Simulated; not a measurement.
# PrGe2Os2, PBE +U with spin-orbit coupling: a self-consistent calculation at fixed positions

Program: an electronic-structure code (development build), plane waves with its own PAW datasets. The cell is a known structure type with other elements put in, then strained and with its atoms displaced. It was generated, and needn't be a real material.

## Input

Lengths are in Å, energies in eV and positions fractional. Keys for the starting density, mixing and convergence are left out.

```yaml
crystal:
  lattice:
    - [-0.066806, 4.241563, 0.037168]
    - [4.360148, -0.066806, -0.040519]
    - [2.194799, 2.043231, -5.156425]
  atoms:
    - { symbol: Pr, position: [0.004319, 0.975491, 0.008412] }
    - { symbol: Ge, position: [0.356879, 0.370318, 0.286281] }
    - { symbol: Ge, position: [0.614222, 0.659005, 0.719994] }
    - { symbol: Os, position: [0.779124, 0.225355, 0.487428] }
    - { symbol: Os, position: [0.24922, 0.776042, 0.501362] }
kpoints:
  mp_grid: { grid: [5, 5, 4], shift: [0.5, 0.5, 0.5] }
magnetization:
  noncollinear: true
  spin_orbit: true
scf:
  occupations: { method: gaussian, width: 0.1191 }
hamiltonian:
  pseudopotentials: { kind: paw_fr }
  xc: pbe
  hubbard:
    projectors: all-electron-ortho-atomic
    sites: [{ species: Pr, l: f, u_eff: 6.43 }]
basis:
  ecutwfc: 420
```

## Result

- Free energy: -38357.9363 eV per cell, -7671.5873 eV per atom (its zero depends on the PAW datasets)
- Energy extrapolated to zero smearing: -38357.9288 eV per cell
- Valence electrons: 73
- k-points at the start of the run: 50
- Spin: spinor wavefunctions, with every site's spin moment under 0.01 μB

Electrons near each atom are the smooth valence density's integral over a sphere (radii in Å: Pr 1.40, Ge 1.40, Os 1.40). The spheres may overlap, only waves up to 11 Å⁻¹ are summed, and the values aren't ionic charges.

| Atom | Electrons |
|---|---|
| Pr 1 | 10.31 |
| Ge 2 | 13.69 |
| Ge 3 | 13.65 |
| Os 4 | 15.10 |
| Os 5 | 15.09 |

Eigenvalues of the Hubbard occupation matrices (spin and orbital together):

- Pr 1 4f: 0.01 0.01 0.01 0.01 0.01 0.01 0.01 0.01 0.01 0.01 0.01 0.01 0.99 0.99

Long-wave Fourier components of the smooth valence density, as its integral over the cell times exp(-iG·r), in electrons:

| h k l | d, Å | Re | Im |
|---|---|---|---|
| 0 0 1 | 5.154 | -21.8 | -1.33 |
| 0 1 1 | 4.040 | -11.2 | 2.25 |
| 0 1 0 | 3.988 | -2.33 | 2.44 |
| 1 0 0 | 3.944 | -5.41 | -1.78 |
| 1 0 1 | 3.898 | -6.00 | -1.43 |
| 1 -1 0 | 3.087 | 6.79 | 4.11 |
| 1 1 1 | 2.993 | 6.73 | 1.07 |
| 0 1 2 | 2.722 | 24.7 | -1.61 |
| 1 0 -1 | 2.692 | 17.8 | 2.10 |
| 1 -1 -1 | 2.678 | 17.8 | -2.87 |
| 0 1 -1 | 2.675 | 18.8 | -0.15 |
| 1 0 2 | 2.647 | 21.1 | 0.26 |
| 1 -1 1 | 2.619 | 14.2 | -2.70 |
| 1 1 2 | 2.589 | 14.7 | -0.08 |

This state isn't known to be the ground state. An open f shell has many self-consistent states, and a run often ends in a higher one.
